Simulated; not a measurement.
# Bi2PbTe2Sb2, r2SCAN: a self-consistent calculation at fixed positions

Program: an electronic-structure code (development build), plane waves with its own PAW datasets. The cell is a known structure type with other elements put in, at an estimated volume. It was generated, and needn't be a real material.

## Input

Lengths are in Å, energies in eV and positions fractional. Keys for the starting density, mixing and convergence are left out.

```yaml
crystal:
  lattice:
    - [2.180219, 3.776244, 0.0]
    - [-2.180219, 3.776244, 0.0]
    - [0.0, -2.517496, 13.755949]
  atoms:
    - { symbol: Bi, position: [0.58139, 0.58139, 0.74417] }
    - { symbol: Bi, position: [0.41861, 0.41861, 0.25583] }
    - { symbol: Pb, position: [0.0, 0.0, 0.0] }
    - { symbol: Te, position: [0.87066, 0.87066, 0.61198] }
    - { symbol: Te, position: [0.12934, 0.12934, 0.38802] }
    - { symbol: Sb, position: [0.29134, 0.29134, 0.87402] }
    - { symbol: Sb, position: [0.70866, 0.70866, 0.12598] }
kpoints:
  mp_grid: { grid: [5, 5, 2], shift: [0.0, 0.0, 0.5] }
magnetization:
  spin_polarized: false
scf:
  occupations: { method: fermi_dirac, width: 0.0196 }
  lower_state_search: "off"
hamiltonian:
  pseudopotentials: { kind: paw }
  xc: r2scan
basis:
  ecutwfc: 500
```

## Result

- Free energy: -63730.5401 eV per cell, -9104.3629 eV per atom (its zero depends on the PAW datasets)
- Energy extrapolated to zero smearing: -63730.5370 eV per cell
- Valence electrons: 106
- k-points at the start of the run: 15
- Spin: not polarised

Electrons near each atom are the smooth valence density's integral over a sphere (radii in Å: Bi 1.40, Pb 1.40, Te 1.40, Sb 1.40). The spheres may overlap, only waves up to 11 Å⁻¹ are summed, and the values aren't ionic charges.

| Atom | Electrons |
|---|---|
| Bi 1 | 12.74 |
| Bi 2 | 12.74 |
| Pb 3 | 12.04 |
| Te 4 | 14.01 |
| Te 5 | 14.01 |
| Sb 6 | 13.16 |
| Sb 7 | 13.16 |

Long-wave Fourier components of the smooth valence density, as its integral over the cell times exp(-iG·r), in electrons:

| h k l | d, Å | Re | Im |
|---|---|---|---|
| 0 0 1 | 13.756 | 9.17 | 0.00 |
| 0 0 2 | 6.878 | -9.33 | 0.00 |
| 0 0 3 | 4.585 | 8.74 | 0.00 |
| 1 1 -1 | 3.760 | 2.20 | 0.00 |
| 0 1 0 | 3.760 | 2.20 | 0.00 |
| 1 0 0 | 3.760 | 2.20 | 0.00 |
| 1 1 0 | 3.715 | -0.26 | 0.00 |
| 0 1 -1 | 3.715 | -0.26 | 0.00 |
| 1 0 -1 | 3.715 | -0.26 | 0.00 |
| 1 1 -2 | 3.546 | -10.7 | 0.00 |
| 0 1 1 | 3.546 | -10.7 | 0.00 |
| 1 0 1 | 3.546 | -10.7 | 0.00 |
| 0 0 4 | 3.439 | -13.3 | 0.00 |
| 1 1 1 | 3.434 | -8.22 | 0.00 |

This state isn't known to be the ground state.
